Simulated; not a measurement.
# AgSb2F12Se, PBE: a self-consistent calculation at fixed positions

Program: an electronic-structure code (development build), plane waves with its own PAW datasets. The cell is a crystal's, with a point defect. It was generated, and needn't be a real material.

## Input

Lengths are in Å, energies in eV and positions fractional. Keys for the starting density, mixing and convergence are left out.

```yaml
crystal:
  lattice:
    - [5.409928, -0.085761, 0.006432]
    - [2.285156, 5.177502, 0.103806]
    - [0.128086, 2.589937, 8.726763]
  atoms:
    - { symbol: Ag, position: [0.485544, 0.490526, 0.482656] }
    - { symbol: Sb, position: [0.722278, 0.029425, 0.229337] }
    - { symbol: Sb, position: [0.283174, 0.987212, 0.759858] }
    - { symbol: F, position: [0.357788, 0.206947, 0.236548] }
    - { symbol: F, position: [0.64583, 0.775576, 0.772518] }
    - { symbol: F, position: [0.749032, 0.26501, 0.37563] }
    - { symbol: F, position: [0.185931, 0.780905, 0.626309] }
    - { symbol: F, position: [0.711054, 0.730434, 0.145367] }
    - { symbol: F, position: [0.298536, 0.213038, 0.870848] }
    - { symbol: F, position: [0.805605, 0.245849, 0.063047] }
    - { symbol: F, position: [0.215133, 0.768937, 0.92996] }
    - { symbol: F, position: [0.683657, 0.759642, 0.442346] }
    - { symbol: F, position: [0.310547, 0.242636, 0.568204] }
    - { symbol: F, position: [0.131612, 0.777935, 0.303347] }
    - { symbol: F, position: [0.873599, 0.198999, 0.710296] }
    - { symbol: Se, position: [0.581069, 0.358279, 0.841189] }
kpoints:
  mp_grid: { grid: [4, 4, 2], shift: [0.0, 0.5, 0.0] }
magnetization:
  spin_polarized: false
scf:
  occupations: { method: fermi_dirac }
  lower_state_search: "off"
hamiltonian:
  pseudopotentials: { kind: paw }
  xc: pbe
basis:
  ecutwfc: 420
```

## Result

- Free energy: -35719.0395 eV per cell, -2232.4400 eV per atom (its zero depends on the PAW datasets)
- Energy extrapolated to zero smearing: -35718.9389 eV per cell
- Valence electrons: 149
- k-points at the start of the run: 16
- Spin: not polarised

Electrons near each atom are the smooth valence density's integral over a sphere (radii in Å: Ag 1.40, Sb 1.40, F 0.96, Se 1.40). The spheres may overlap, only waves up to 11 Å⁻¹ are summed, and the values aren't ionic charges.

| Atom | Electrons |
|---|---|
| Ag 1 | 18.21 |
| Sb 2 | 13.62 |
| Sb 3 | 14.20 |
| F 4 | 6.73 |
| F 5 | 6.75 |
| F 6 | 6.70 |
| F 7 | 6.66 |
| F 8 | 6.63 |
| F 9 | 6.79 |
| F 10 | 6.78 |
| F 11 | 6.76 |
| F 12 | 6.67 |
| F 13 | 6.76 |
| F 14 | 6.66 |
| F 15 | 6.70 |
| Se 16 | 14.89 |

Long-wave Fourier components of the smooth valence density, as its integral over the cell times exp(-iG·r), in electrons:

| h k l | d, Å | Re | Im |
|---|---|---|---|
| 0 0 1 | 8.675 | -10.5 | 11.0 |
| 0 1 1 | 5.017 | 18.5 | -7.29 |
| 0 1 0 | 4.968 | 7.33 | -11.8 |
| 1 0 0 | 4.952 | -33.4 | 5.42 |
| 1 1 0 | 4.538 | 26.5 | 4.89 |
| 1 0 -1 | 4.526 | -15.5 | 12.0 |
| 1 1 1 | 4.343 | 15.2 | 5.63 |
| 0 0 2 | 4.337 | -19.0 | 15.0 |
| 1 0 1 | 4.106 | 32.6 | -1.29 |
| 0 1 2 | 3.907 | -29.4 | -7.57 |
| 0 1 -1 | 3.838 | 7.00 | -3.73 |
| 1 1 -1 | 3.762 | -28.3 | -9.59 |
| 1 0 -2 | 3.462 | -7.38 | 11.2 |
| 1 1 2 | 3.449 | 10.6 | 13.1 |

This state isn't known to be the ground state.
